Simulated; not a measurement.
# Bi4Pr2Au2, PBE: a self-consistent calculation at fixed positions

Program: an electronic-structure code (development build), plane waves with its own PAW datasets. The cell matches entry 1561801 of the Crystallography Open Database, at 1.002 times its volume per atom.

## Input

Lengths are in Å, energies in eV and positions fractional. Keys for the starting density, mixing and convergence are left out.

```yaml
crystal:
  lattice:
    - [4.623583, 0.0, 0.0]
    - [0.0, 4.623583, 0.0]
    - [0.0, 0.0, 9.868767]
  atoms:
    - { symbol: Bi, position: [0.25, 0.25, 0.81824] }
    - { symbol: Bi, position: [0.75, 0.75, 0.18176] }
    - { symbol: Pr, position: [0.75, 0.75, 0.7625] }
    - { symbol: Pr, position: [0.25, 0.25, 0.2375] }
    - { symbol: Bi, position: [0.75, 0.25, 0.5] }
    - { symbol: Bi, position: [0.25, 0.75, 0.5] }
    - { symbol: Au, position: [0.75, 0.25, 0.0] }
    - { symbol: Au, position: [0.25, 0.75, 0.0] }
kpoints:
  mp_grid: { grid: [4, 4, 2], shift: [0.5, 0.5, 0.0] }
magnetization:
  spin_polarized: false
scf:
  occupations: { method: fermi_dirac }
  lower_state_search: "off"
hamiltonian:
  pseudopotentials: { kind: paw }
  xc: pbe
basis:
  ecutwfc: 420
```

## Result

- Free energy: -89757.6443 eV per cell, -11219.7055 eV per atom (its zero depends on the PAW datasets)
- Energy extrapolated to zero smearing: -89757.2102 eV per cell
- Valence electrons: 124
- k-points at the start of the run: 6
- Spin: not polarised

Electrons near each atom are the smooth valence density's integral over a sphere (radii in Å: Bi 1.40, Pr 1.40, Au 1.40). The spheres may overlap, only waves up to 11 Å⁻¹ are summed, and the values aren't ionic charges.

| Atom | Electrons |
|---|---|
| Bi 1 | 12.94 |
| Bi 2 | 12.94 |
| Pr 3 | 10.42 |
| Pr 4 | 10.42 |
| Bi 5 | 12.87 |
| Bi 6 | 12.87 |
| Au 7 | 17.89 |
| Au 8 | 17.89 |

Long-wave Fourier components of the smooth valence density, as its integral over the cell times exp(-iG·r), in electrons:

| h k l | d, Å | Re | Im |
|---|---|---|---|
| 0 0 1 | 9.869 | 21.7 | 0.00 |
| 0 0 2 | 4.934 | 21.4 | 0.00 |
| 0 1 1 | 4.187 | 2.98 | 0.00 |
| 0 1 -1 | 4.187 | -2.98 | 0.00 |
| 1 0 1 | 4.187 | 2.98 | 0.00 |
| 1 0 -1 | 4.187 | -2.98 | 0.00 |
| 0 1 2 | 3.374 | 11.4 | 0.00 |
| 0 1 -2 | 3.374 | -11.4 | 0.00 |
| 1 0 2 | 3.374 | 11.4 | 0.00 |
| 1 0 -2 | 3.374 | -11.4 | 0.00 |
| 0 0 3 | 3.290 | -11.6 | 0.00 |
| 1 1 0 | 3.269 | 12.8 | 0.00 |
| 1 -1 0 | 3.269 | -12.8 | 0.00 |
| 1 1 1 | 3.103 | 0.07 | 0.00 |

This state isn't known to be the ground state.
